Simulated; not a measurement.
# Cs2Fe4S5Se, a composed functional: a self-consistent calculation at fixed positions

Program: an electronic-structure code (development build), plane waves with its own PAW datasets. The cell is a crystal's, with a point defect. It was generated, and needn't be a real material.

## Input

Lengths are in Å, energies in eV and positions fractional. Keys for the starting density, mixing and convergence are left out.

```yaml
crystal:
  lattice:
    - [4.735251, 5.760856, -0.000133]
    - [4.736586, -5.761953, 0.000703]
    - [-0.000328, 0.000396, -5.454295]
  atoms:
    - { symbol: Cs, position: [0.661617, 0.343245, 0.752669] }
    - { symbol: Cs, position: [0.326594, 0.657403, 0.237762] }
    - { symbol: Fe, position: [0.845496, 0.85584, 0.012176] }
    - { symbol: Fe, position: [0.125343, 0.141657, 0.503243] }
    - { symbol: Fe, position: [0.149645, 0.143825, 0.996686] }
    - { symbol: Fe, position: [0.865613, 0.861594, 0.498672] }
    - { symbol: S, position: [0.114838, 0.891988, 0.715662] }
    - { symbol: Se, position: [0.887899, 0.116421, 0.242521] }
    - { symbol: S, position: [0.615279, 0.836466, 0.776677] }
    - { symbol: S, position: [0.389662, 0.162362, 0.237774] }
    - { symbol: S, position: [0.844992, 0.631785, 0.236338] }
    - { symbol: S, position: [0.169483, 0.372256, 0.749696] }
kpoints:
  mp_grid: { grid: [3, 3, 4], shift: [0.5, 0.5, 0.0] }
magnetization:
  spin_polarized: false
scf:
  occupations: { method: cold, width: 0.0257 }
  lower_state_search: "off"
hamiltonian:
  pseudopotentials: { kind: paw }
  xc:
    exchange: { pbe: { weight: 1.0, kappa: 0.508, mu: 0.1229 } }
    correlation: pbesol
basis:
  ecutwfc: 420
```

## Result

- Free energy: -38796.4274 eV per cell, -3233.0356 eV per atom (its zero depends on the PAW datasets)
- Energy extrapolated to zero smearing: -38796.4270 eV per cell
- Valence electrons: 128
- k-points at the start of the run: 19
- Spin: not polarised

Electrons near each atom are the smooth valence density's integral over a sphere (radii in Å: Cs 1.40, Fe 1.40, S 1.32, Se 1.40). The spheres may overlap, only waves up to 11 Å⁻¹ are summed, and the values aren't ionic charges.

| Atom | Electrons |
|---|---|
| Cs 1 | 6.67 |
| Cs 2 | 6.67 |
| Fe 3 | 16.21 |
| Fe 4 | 16.16 |
| Fe 5 | 16.02 |
| Fe 6 | 16.05 |
| S 7 | 5.43 |
| Se 8 | 15.34 |
| S 9 | 5.30 |
| S 10 | 5.24 |
| S 11 | 5.43 |
| S 12 | 5.39 |

Long-wave Fourier components of the smooth valence density, as its integral over the cell times exp(-iG·r), in electrons:

| h k l | d, Å | Re | Im |
|---|---|---|---|
| 0 1 0 | 7.318 | 43.0 | -6.67 |
| 1 0 0 | 7.316 | 43.3 | 6.59 |
| 1 -1 0 | 5.761 | 58.5 | 10.5 |
| 0 0 1 | 5.454 | 1.74 | -10.1 |
| 1 1 0 | 4.736 | 0.65 | 0.25 |
| 0 1 -1 | 4.374 | 1.51 | 7.24 |
| 1 0 -1 | 4.373 | -9.03 | 8.72 |
| 1 0 1 | 4.373 | 1.18 | -6.88 |
| 0 1 1 | 4.373 | -3.03 | -7.14 |
| 1 -1 1 | 3.961 | 9.66 | 0.02 |
| 1 -1 -1 | 3.961 | -9.77 | 1.98 |
| 0 2 0 | 3.659 | -15.5 | -8.64 |
| 2 0 0 | 3.658 | -13.8 | 8.20 |
| 1 1 -1 | 3.576 | -7.48 | 8.26 |

This state isn't known to be the ground state.
